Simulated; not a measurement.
# CrNaS2, a composed functional: a self-consistent calculation at fixed positions

Program: an electronic-structure code (development build), plane waves with its own PAW datasets. The cell is a known structure type with other elements put in, at an estimated volume. It was generated, and needn't be a real material.

## Input

Lengths are in Å, energies in eV and positions fractional. Keys for the starting density, mixing and convergence are left out.

```yaml
crystal:
  lattice:
    - [1.70313947, 2.94992214, 0.0]
    - [-1.70313947, 2.94992214, 0.0]
    - [-1.70313947, 0.98330374, 6.73596802]
  atoms:
    - { symbol: Cr, position: [0.0, 0.0, 0.0] }
    - { symbol: Na, position: [0.5, 0.0, 0.5] }
    - { symbol: S, position: [0.274, 0.452, 0.822] }
    - { symbol: S, position: [0.726, 0.548, 0.178] }
kpoints:
  mp_grid: { grid: [6, 6, 3], shift: [0.0, 0.5, 0.0] }
magnetization:
  spin_polarized: false
scf:
  occupations: { method: fermi_dirac }
  lower_state_search: "off"
hamiltonian:
  pseudopotentials: { kind: paw }
  xc:
    exchange: { pbe: { weight: 1.0, kappa: 0.839, mu: 0.2119 } }
    correlation: pbe
basis:
  ecutwfc: 420
```

## Result

- Free energy: -6665.4483 eV per cell, -1666.3621 eV per atom (its zero depends on the PAW datasets)
- Energy extrapolated to zero smearing: -6665.3596 eV per cell
- Valence electrons: 35
- k-points at the start of the run: 33
- Spin: not polarised

Electrons near each atom are the smooth valence density's integral over a sphere (radii in Å: Cr 1.40, Na 1.40, S 1.32). The spheres may overlap, only waves up to 11 Å⁻¹ are summed, and the values aren't ionic charges.

| Atom | Electrons |
|---|---|
| Cr 1 | 13.92 |
| Na 2 | 8.27 |
| S 3 | 5.55 |
| S 4 | 5.55 |

Long-wave Fourier components of the smooth valence density, as its integral over the cell times exp(-iG·r), in electrons:

| h k l | d, Å | Re | Im |
|---|---|---|---|
| 0 0 1 | 6.736 | 9.01 | 0.00 |
| 0 0 2 | 3.368 | 12.9 | 0.00 |
| 1 1 0 | 2.919 | 1.91 | 0.00 |
| 0 1 1 | 2.919 | 1.92 | 0.00 |
| 1 0 0 | 2.919 | 1.91 | 0.00 |
| 0 1 0 | 2.832 | 10.9 | 0.00 |
| 1 0 -1 | 2.832 | 10.9 | 0.00 |
| 1 1 1 | 2.832 | 10.9 | 0.00 |
| 1 0 1 | 2.547 | 17.6 | 0.00 |
| 1 1 -1 | 2.547 | 17.6 | 0.00 |
| 0 1 2 | 2.547 | 17.6 | 0.00 |
| 0 1 -1 | 2.383 | -0.26 | 0.00 |
| 1 0 -2 | 2.383 | -0.26 | 0.00 |
| 1 1 2 | 2.383 | -0.26 | 0.00 |

This state isn't known to be the ground state.
